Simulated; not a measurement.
# CrMg7F24K8, PBE +U: a self-consistent calculation at fixed positions

Program: an electronic-structure code (development build), plane waves with its own PAW datasets. The cell is a crystal's, with a point defect. It was generated, and needn't be a real material.

## Input

Lengths are in Å, energies in eV and positions fractional. Keys for the starting density, mixing and convergence are left out.

```yaml
crystal:
  lattice:
    - [7.90353603, 0.0, 0.0]
    - [0.0, 7.90353603, 0.0]
    - [0.0, 0.0, 7.90353603]
  atoms:
    - { symbol: Cr, position: [0.0, 0.0, 0.0], spin: 4.0 }
    - { symbol: Mg, position: [0.0, 0.0, 0.5] }
    - { symbol: Mg, position: [0.0, 0.5, 0.0] }
    - { symbol: Mg, position: [0.0, 0.5, 0.5] }
    - { symbol: Mg, position: [0.5, 0.0, 0.0] }
    - { symbol: Mg, position: [0.5, 0.0, 0.5] }
    - { symbol: Mg, position: [0.5, 0.5, 0.0] }
    - { symbol: Mg, position: [0.5, 0.5, 0.5] }
    - { symbol: F, position: [0.25, 0.0, 0.0] }
    - { symbol: F, position: [0.25, 0.0, 0.5] }
    - { symbol: F, position: [0.25, 0.5, 0.0] }
    - { symbol: F, position: [0.25, 0.5, 0.5] }
    - { symbol: F, position: [0.75, 0.0, 0.0] }
    - { symbol: F, position: [0.75, 0.0, 0.5] }
    - { symbol: F, position: [0.75, 0.5, 0.0] }
    - { symbol: F, position: [0.75, 0.5, 0.5] }
    - { symbol: F, position: [0.0, 0.25, 0.0] }
    - { symbol: F, position: [0.0, 0.25, 0.5] }
    - { symbol: F, position: [0.0, 0.75, 0.0] }
    - { symbol: F, position: [0.0, 0.75, 0.5] }
    - { symbol: F, position: [0.5, 0.25, 0.0] }
    - { symbol: F, position: [0.5, 0.25, 0.5] }
    - { symbol: F, position: [0.5, 0.75, 0.0] }
    - { symbol: F, position: [0.5, 0.75, 0.5] }
    - { symbol: F, position: [0.0, 0.0, 0.25] }
    - { symbol: F, position: [0.0, 0.0, 0.75] }
    - { symbol: F, position: [0.0, 0.5, 0.25] }
    - { symbol: F, position: [0.0, 0.5, 0.75] }
    - { symbol: F, position: [0.5, 0.0, 0.25] }
    - { symbol: F, position: [0.5, 0.0, 0.75] }
    - { symbol: F, position: [0.5, 0.5, 0.25] }
    - { symbol: F, position: [0.5, 0.5, 0.75] }
    - { symbol: K, position: [0.25, 0.25, 0.25] }
    - { symbol: K, position: [0.25, 0.25, 0.75] }
    - { symbol: K, position: [0.25, 0.75, 0.25] }
    - { symbol: K, position: [0.25, 0.75, 0.75] }
    - { symbol: K, position: [0.75, 0.25, 0.25] }
    - { symbol: K, position: [0.75, 0.25, 0.75] }
    - { symbol: K, position: [0.75, 0.75, 0.25] }
    - { symbol: K, position: [0.75, 0.75, 0.75] }
kpoints:
  mp_grid: { grid: [3, 3, 3], shift: [0.5, 0.5, 0.5] }
magnetization:
  spin_polarized: true
scf:
  occupations: { method: fermi_dirac, width: 0.0968 }
hamiltonian:
  pseudopotentials: { kind: paw }
  xc: pbe
  hubbard:
    projectors: all-electron-ortho-atomic
    sites: [{ species: Cr, l: d, u_eff: 4.62 }]
basis:
  ecutwfc: 420
```

## Result

- Free energy: -48604.8536 eV per cell, -1215.1213 eV per atom (its zero depends on the PAW datasets)
- Energy extrapolated to zero smearing: -48604.8536 eV per cell
- Valence electrons: 324
- k-points at the start of the run: 14 (the crystal's symmetry wasn't imposed)
- Spin: collinear

Electrons near each atom are the smooth valence density's integral over a sphere (radii in Å: Cr 1.40, Mg 1.40, F 0.96, K 1.40). The spheres may overlap, only waves up to 11 Å⁻¹ are summed, and the values aren't ionic charges. The spin moments are the program's own, from other spheres that don't overlap.

| Atom | Electrons | Spin moment, μB |
|---|---|---|
| Cr 1 | 13.94 | 3.09 |
| Mg 2 | 10.03 | 0.00 |
| Mg 3 | 10.03 | 0.00 |
| Mg 4 | 10.03 | 0.00 |
| Mg 5 | 10.02 | 0.00 |
| Mg 6 | 10.03 | 0.00 |
| Mg 7 | 10.03 | 0.00 |
| Mg 8 | 10.03 | 0.00 |
| F 9 | 6.78 | 0.00 |
| F 10 | 6.77 | 0.00 |
| F 11 | 6.77 | 0.00 |
| F 12 | 6.77 | 0.00 |
| F 13 | 6.78 | 0.00 |
| F 14 | 6.77 | 0.00 |
| F 15 | 6.77 | 0.00 |
| F 16 | 6.77 | 0.00 |
| F 17 | 6.79 | 0.03 |
| F 18 | 6.77 | 0.00 |
| F 19 | 6.79 | 0.03 |
| F 20 | 6.77 | 0.00 |
| F 21 | 6.77 | 0.00 |
| F 22 | 6.77 | 0.00 |
| F 23 | 6.77 | 0.00 |
| F 24 | 6.77 | 0.00 |
| F 25 | 6.79 | 0.03 |
| F 26 | 6.79 | 0.03 |
| F 27 | 6.77 | 0.00 |
| F 28 | 6.77 | 0.00 |
| F 29 | 6.77 | 0.00 |
| F 30 | 6.77 | 0.00 |
| F 31 | 6.77 | 0.00 |
| F 32 | 6.77 | 0.00 |
| K 33 | 7.88 | 0.00 |
| K 34 | 7.88 | 0.00 |
| K 35 | 7.88 | 0.00 |
| K 36 | 7.88 | 0.00 |
| K 37 | 7.88 | 0.00 |
| K 38 | 7.88 | 0.00 |
| K 39 | 7.88 | 0.00 |
| K 40 | 7.88 | 0.00 |

Eigenvalues of the Hubbard occupation matrices (spin up; spin down):

- Cr 1 3d: 0.15 0.98 0.99 0.99 0.99; 0.05 0.05 0.05 0.10 0.12

Long-wave Fourier components of the smooth valence density, as its integral over the cell times exp(-iG·r), in electrons:

| h k l | d, Å | Re | Im |
|---|---|---|---|
| 0 0 1 | 7.904 | 3.68 | 0.00 |
| 0 1 0 | 7.904 | 3.68 | 0.00 |
| 1 0 0 | 7.904 | 3.74 | 0.00 |
| 0 1 1 | 5.589 | 3.38 | 0.00 |
| 0 1 -1 | 5.589 | 3.38 | 0.00 |
| 1 0 1 | 5.589 | 3.44 | 0.00 |
| 1 0 -1 | 5.589 | 3.44 | 0.00 |
| 1 1 0 | 5.589 | 3.44 | 0.00 |
| 1 -1 0 | 5.589 | 3.44 | 0.00 |
| 1 1 1 | 4.563 | 3.17 | 0.00 |
| 1 1 -1 | 4.563 | 3.17 | 0.00 |
| 1 -1 1 | 4.563 | 3.17 | 0.00 |
| 1 -1 -1 | 4.563 | 3.17 | 0.00 |
| 0 0 2 | 3.952 | 65.4 | 0.00 |

This state isn't known to be the ground state.
